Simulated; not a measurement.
# Sm9In4, a composed functional: a self-consistent calculation at fixed positions

Program: an electronic-structure code (development build), plane waves with its own PAW datasets. The cell is a known structure type with other elements put in, at an estimated volume. It was generated, and needn't be a real material.

## Input

Lengths are in Å, energies in eV and positions fractional. Keys for the starting density, mixing and convergence are left out.

```yaml
crystal:
  lattice:
    - [0.0, 0.0, 5.24694979]
    - [6.16498547, -6.16498547, 2.62347439]
    - [6.16498547, 6.16498547, -2.62347439]
  atoms:
    - { symbol: Sm, position: [0.403, 0.7224, 0.5284] }
    - { symbol: Sm, position: [0.1254, 0.4716, 0.7224] }
    - { symbol: Sm, position: [0.597, 0.2776, 0.4716] }
    - { symbol: Sm, position: [0.8746, 0.5284, 0.2776] }
    - { symbol: Sm, position: [0.5, 0.0, 0.0] }
    - { symbol: In, position: [0.2661, 0.1218, 0.654] }
    - { symbol: In, position: [0.3879, 0.346, 0.1218] }
    - { symbol: In, position: [0.7339, 0.8782, 0.346] }
    - { symbol: In, position: [0.6121, 0.654, 0.8782] }
    - { symbol: Sm, position: [0.107, 0.0742, 0.2882] }
    - { symbol: Sm, position: [0.1812, 0.7118, 0.0742] }
    - { symbol: Sm, position: [0.893, 0.9258, 0.7118] }
    - { symbol: Sm, position: [0.8188, 0.2882, 0.9258] }
kpoints:
  mp_grid: { grid: [4, 2, 2], shift: [0.0, 0.5, 0.5] }
magnetization:
  spin_polarized: false
scf:
  occupations: { method: fermi_dirac }
  lower_state_search: "off"
hamiltonian:
  pseudopotentials: { kind: paw }
  xc: { exchange: { slater: 0.39, pbe: 0.61 }, correlation: pbe }
basis:
  ecutwfc: 420
```

## Result

- Free energy: -95312.2005 eV per cell, -7331.7077 eV per atom (its zero depends on the PAW datasets)
- Energy extrapolated to zero smearing: -95308.6043 eV per cell
- Valence electrons: 196
- k-points at the start of the run: 8
- Spin: not polarised

Electrons near each atom are the smooth valence density's integral over a sphere (radii in Å: Sm 1.40, In 1.40). The spheres may overlap, only waves up to 11 Å⁻¹ are summed, and the values aren't ionic charges.

| Atom | Electrons |
|---|---|
| Sm 1 | 13.67 |
| Sm 2 | 13.67 |
| Sm 3 | 13.67 |
| Sm 4 | 13.67 |
| Sm 5 | 13.71 |
| In 6 | 11.59 |
| In 7 | 11.59 |
| In 8 | 11.59 |
| In 9 | 11.59 |
| Sm 10 | 13.70 |
| Sm 11 | 13.70 |
| Sm 12 | 13.70 |
| Sm 13 | 13.70 |

Long-wave Fourier components of the smooth valence density, as its integral over the cell times exp(-iG·r), in electrons:

| h k l | d, Å | Re | Im |
|---|---|---|---|
| 0 0 1 | 8.719 | 3.71 | 0.00 |
| 0 1 0 | 8.719 | 3.71 | 0.00 |
| 0 1 1 | 6.165 | -7.30 | 0.00 |
| 0 1 -1 | 6.165 | -7.30 | 0.00 |
| 1 0 0 | 4.828 | -3.62 | 0.00 |
| 1 0 -1 | 4.828 | -3.62 | 0.00 |
| 1 1 0 | 4.828 | -3.62 | 0.00 |
| 1 1 -1 | 4.828 | -3.62 | 0.00 |
| 0 0 2 | 4.359 | -1.48 | 0.00 |
| 0 2 0 | 4.359 | -1.48 | 0.00 |
| 0 1 2 | 3.899 | 1.93 | 0.00 |
| 0 1 -2 | 3.899 | 1.86 | 0.00 |
| 0 2 1 | 3.899 | 1.86 | 0.00 |
| 0 2 -1 | 3.899 | 1.93 | 0.00 |

This state isn't known to be the ground state.
